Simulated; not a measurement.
# Cu2Ho, r2SCAN: a self-consistent calculation at fixed positions

Program: an electronic-structure code (development build), plane waves with its own PAW datasets. The cell is a known structure type with other elements put in, then strained and with its atoms displaced. It was generated, and needn't be a real material.

## Input

Lengths are in Å, energies in eV and positions fractional. Keys for the starting density, mixing and convergence are left out.

```yaml
crystal:
  lattice:
    - [0.022529, 3.401994, -0.048883]
    - [3.350489, 0.022529, 0.034261]
    - [1.643759, 1.773255, -4.286637]
  atoms:
    - { symbol: Cu, position: [0.384519, 0.266565, 0.362908] }
    - { symbol: Cu, position: [0.68918, 0.617586, 0.678965] }
    - { symbol: Ho, position: [0.0021, 0.955263, 0.002163] }
kpoints:
  mp_grid: { grid: [6, 6, 4], shift: [0.5, 0.0, 0.5] }
magnetization:
  spin_polarized: false
scf:
  occupations: { method: gaussian, width: 0.0258 }
  lower_state_search: standard
hamiltonian:
  pseudopotentials: { kind: paw }
  xc: r2scan
basis:
  ecutwfc: 500
```

## Result

- Free energy: -24590.1558 eV per cell, -8196.7186 eV per atom (its zero depends on the PAW datasets)
- Energy extrapolated to zero smearing: -24590.1481 eV per cell
- Valence electrons: 59
- k-points at the start of the run: 72
- Spin: not polarised

Electrons near each atom are the smooth valence density's integral over a sphere (radii in Å: Cu 1.40, Ho 1.40). The spheres may overlap, only waves up to 11 Å⁻¹ are summed, and the values aren't ionic charges.

| Atom | Electrons |
|---|---|
| Cu 1 | 18.59 |
| Cu 2 | 18.63 |
| Ho 3 | 19.15 |

Long-wave Fourier components of the smooth valence density, as the integral over the cell of the density times exp(-iG·r), in electrons:

| h k l | d, Å | Re | Im |
|---|---|---|---|
| 0 0 1 | 4.277 | -1.43 | 2.15 |
| 1 0 1 | 3.192 | 3.70 | 3.58 |
| 0 1 0 | 3.141 | 0.82 | -0.93 |
| 1 0 0 | 3.129 | -2.80 | 3.76 |
| 0 1 1 | 3.098 | -1.15 | 0.23 |
| 1 1 1 | 2.403 | 36.8 | 2.87 |
| 1 -1 0 | 2.370 | 31.7 | -17.5 |
| 1 0 2 | 2.217 | 31.6 | -11.8 |
| 0 1 -1 | 2.194 | 31.2 | 14.5 |
| 1 0 -1 | 2.155 | 34.0 | -2.38 |
| 0 1 2 | 2.150 | 33.6 | 4.95 |
| 0 0 2 | 2.139 | 0.77 | 2.26 |
| 1 -1 1 | 2.104 | -2.12 | 7.34 |
| 1 1 2 | 2.100 | -4.72 | 4.27 |

This state isn't known to be the ground state. Spin polarisation was switched off, and a magnetic state may lie much lower.
